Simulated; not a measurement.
# Fe6Ge6Mg, a composed functional: a self-consistent calculation at fixed positions

Program: an electronic-structure code (development build), plane waves with its own PAW datasets. The cell is strained, with displaced atoms. It was generated, and needn't be a real material.

## Input

Lengths are in Å, energies in eV and positions fractional. Keys for the starting density, mixing and convergence are left out.

```yaml
crystal:
  lattice:
    - [2.505803, 4.327824, 0.009745]
    - [-2.525076, 4.338952, -0.019769]
    - [0.046861, -0.009189, 7.874621]
  atoms:
    - { symbol: Fe, position: [0.553861, 0.44262, 0.246104] }
    - { symbol: Fe, position: [0.476944, 0.961937, 0.280485] }
    - { symbol: Fe, position: [0.983111, 0.485766, 0.2668] }
    - { symbol: Fe, position: [0.999824, 0.51295, 0.770318] }
    - { symbol: Fe, position: [0.457277, 0.035289, 0.746832] }
    - { symbol: Fe, position: [0.484513, 0.50806, 0.765432] }
    - { symbol: Ge, position: [0.297218, 0.335834, 0.987635] }
    - { symbol: Ge, position: [0.670834, 0.673342, 0.007561] }
    - { symbol: Mg, position: [0.005477, 0.937447, 0.94149] }
    - { symbol: Ge, position: [0.999357, 0.002992, 0.333716] }
    - { symbol: Ge, position: [0.05036, 0.948848, 0.672148] }
    - { symbol: Ge, position: [0.32328, 0.329791, 0.521125] }
    - { symbol: Ge, position: [0.70984, 0.68392, 0.480045] }
kpoints:
  mp_grid: { grid: [4, 4, 3], shift: [0.0, 0.5, 0.5] }
magnetization:
  spin_polarized: false
scf:
  occupations: { method: methfessel_paxton, width: 0.0454 }
  lower_state_search: "off"
hamiltonian:
  pseudopotentials: { kind: paw }
  xc: { exchange: { pbe: 0.69, slater: 0.31 }, correlation: vwn5 }
basis:
  ecutwfc: 420
```

## Result

- Free energy: -54579.3748 eV per cell, -4198.4134 eV per atom (its zero depends on the PAW datasets)
- Energy extrapolated to zero smearing: -54579.3748 eV per cell
- Valence electrons: 190
- k-points at the start of the run: 24
- Spin: not polarised

Electrons near each atom are the smooth valence density's integral over a sphere (radii in Å: Fe 1.40, Ge 1.40, Mg 1.40). The spheres may overlap, only waves up to 11 Å⁻¹ are summed, and the values aren't ionic charges.

| Atom | Electrons |
|---|---|
| Fe 1 | 16.10 |
| Fe 2 | 16.44 |
| Fe 3 | 16.52 |
| Fe 4 | 16.53 |
| Fe 5 | 16.41 |
| Fe 6 | 16.27 |
| Ge 7 | 13.56 |
| Ge 8 | 13.40 |
| Mg 9 | 9.46 |
| Ge 10 | 13.26 |
| Ge 11 | 13.43 |
| Ge 12 | 13.44 |
| Ge 13 | 13.79 |

Long-wave Fourier components of the smooth valence density, as the integral over the cell of the density times exp(-iG·r), in electrons:

| h k l | d, Å | Re | Im |
|---|---|---|---|
| 0 0 1 | 7.874 | -4.91 | 4.26 |
| 0 1 0 | 4.359 | -18.2 | 3.38 |
| 1 0 0 | 4.342 | -11.9 | -4.82 |
| 1 1 0 | 4.333 | -24.8 | -2.26 |
| 0 0 2 | 3.937 | -39.2 | 18.7 |
| 0 1 -1 | 3.832 | -7.14 | -0.63 |
| 1 0 1 | 3.817 | 13.1 | 1.76 |
| 1 1 -1 | 3.800 | 13.6 | -0.52 |
| 0 1 1 | 3.796 | -11.4 | 2.39 |
| 1 1 1 | 3.793 | -11.0 | 2.39 |
| 1 0 -1 | 3.788 | -18.1 | -1.82 |
| 0 1 -2 | 2.938 | 2.94 | 2.83 |
| 1 0 2 | 2.930 | -1.30 | 8.07 |
| 1 1 -2 | 2.917 | -10.8 | 11.0 |

This state isn't known to be the ground state. Spin polarisation was switched off, and a magnetic state may lie much lower.
